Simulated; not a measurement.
# Sm2Rh4, PBE: a self-consistent calculation at fixed positions

Program: an electronic-structure code (development build), plane waves with its own PAW datasets. The cell matches entry 1538084 of the Crystallography Open Database, at 0.975 times its volume per atom.

## Input

Lengths are in Å, energies in eV and positions fractional. Keys for the starting density, mixing and convergence are left out.

```yaml
crystal:
  lattice:
    - [0.0, 3.73846117, 3.73846117]
    - [3.73846117, 0.0, 3.73846117]
    - [3.73846117, 3.73846117, 0.0]
  atoms:
    - { symbol: Sm, position: [0.0, 0.0, 0.0], spin: 0.36 }
    - { symbol: Sm, position: [0.25, 0.25, 0.25], spin: 0.36 }
    - { symbol: Rh, position: [0.625, 0.625, 0.625], spin: 0.36 }
    - { symbol: Rh, position: [0.125, 0.625, 0.625], spin: 0.36 }
    - { symbol: Rh, position: [0.625, 0.625, 0.125], spin: 0.36 }
    - { symbol: Rh, position: [0.625, 0.125, 0.625], spin: 0.36 }
kpoints:
  mp_grid: { grid: [4, 4, 4], shift: [0.0, 0.0, 0.0] }
magnetization:
  spin_polarized: true
scf:
  occupations: { method: fermi_dirac }
hamiltonian:
  pseudopotentials: { kind: paw }
  xc: pbe
basis:
  ecutwfc: 420
```

## Result

- Free energy: -42103.7576 eV per cell, -7017.2929 eV per atom (its zero depends on the PAW datasets)
- Energy extrapolated to zero smearing: -42103.4502 eV per cell
- Valence electrons: 100
- k-points at the start of the run: 36 (the crystal's symmetry wasn't imposed)
- Spin: collinear
- Total spin moment of the cell: about 10.3 μB

Electrons near each atom are the smooth valence density's integral over a sphere (radii in Å: Sm 1.40, Rh 1.40). The spheres may overlap, only waves up to 11 Å⁻¹ are summed, and the values aren't ionic charges. The spin moments are the program's own, from other spheres that don't overlap.

| Atom | Electrons | Spin moment, μB |
|---|---|---|
| Sm 1 | 13.90 | 5.47 |
| Sm 2 | 13.90 | 5.47 |
| Rh 3 | 16.44 | -0.25 |
| Rh 4 | 16.44 | -0.25 |
| Rh 5 | 16.44 | -0.25 |
| Rh 6 | 16.44 | -0.25 |

Long-wave Fourier components of the smooth valence density, as its integral over the cell times exp(-iG·r), in electrons:

| h k l | d, Å | Re | Im |
|---|---|---|---|
| 0 0 1 | 4.317 | -7.52 | 7.52 |
| 0 1 0 | 4.317 | -7.52 | 7.52 |
| 1 0 0 | 4.317 | -7.52 | 7.52 |
| 1 1 1 | 4.317 | -7.52 | -7.52 |
| 0 1 -1 | 2.643 | 15.1 | 0.00 |
| 1 0 -1 | 2.643 | 15.1 | 0.00 |
| 1 1 2 | 2.643 | 15.1 | 0.00 |
| 1 2 1 | 2.643 | 15.1 | 0.00 |
| 1 -1 0 | 2.643 | 15.1 | 0.00 |
| 2 1 1 | 2.643 | 15.1 | 0.00 |
| 0 1 2 | 2.254 | 17.4 | 17.4 |
| 0 2 1 | 2.254 | 17.4 | 17.4 |
| 1 0 2 | 2.254 | 17.4 | 17.4 |
| 1 1 -1 | 2.254 | 17.4 | -17.4 |

This state isn't known to be the ground state. An open f shell has many self-consistent states, and a run often ends in a higher one.
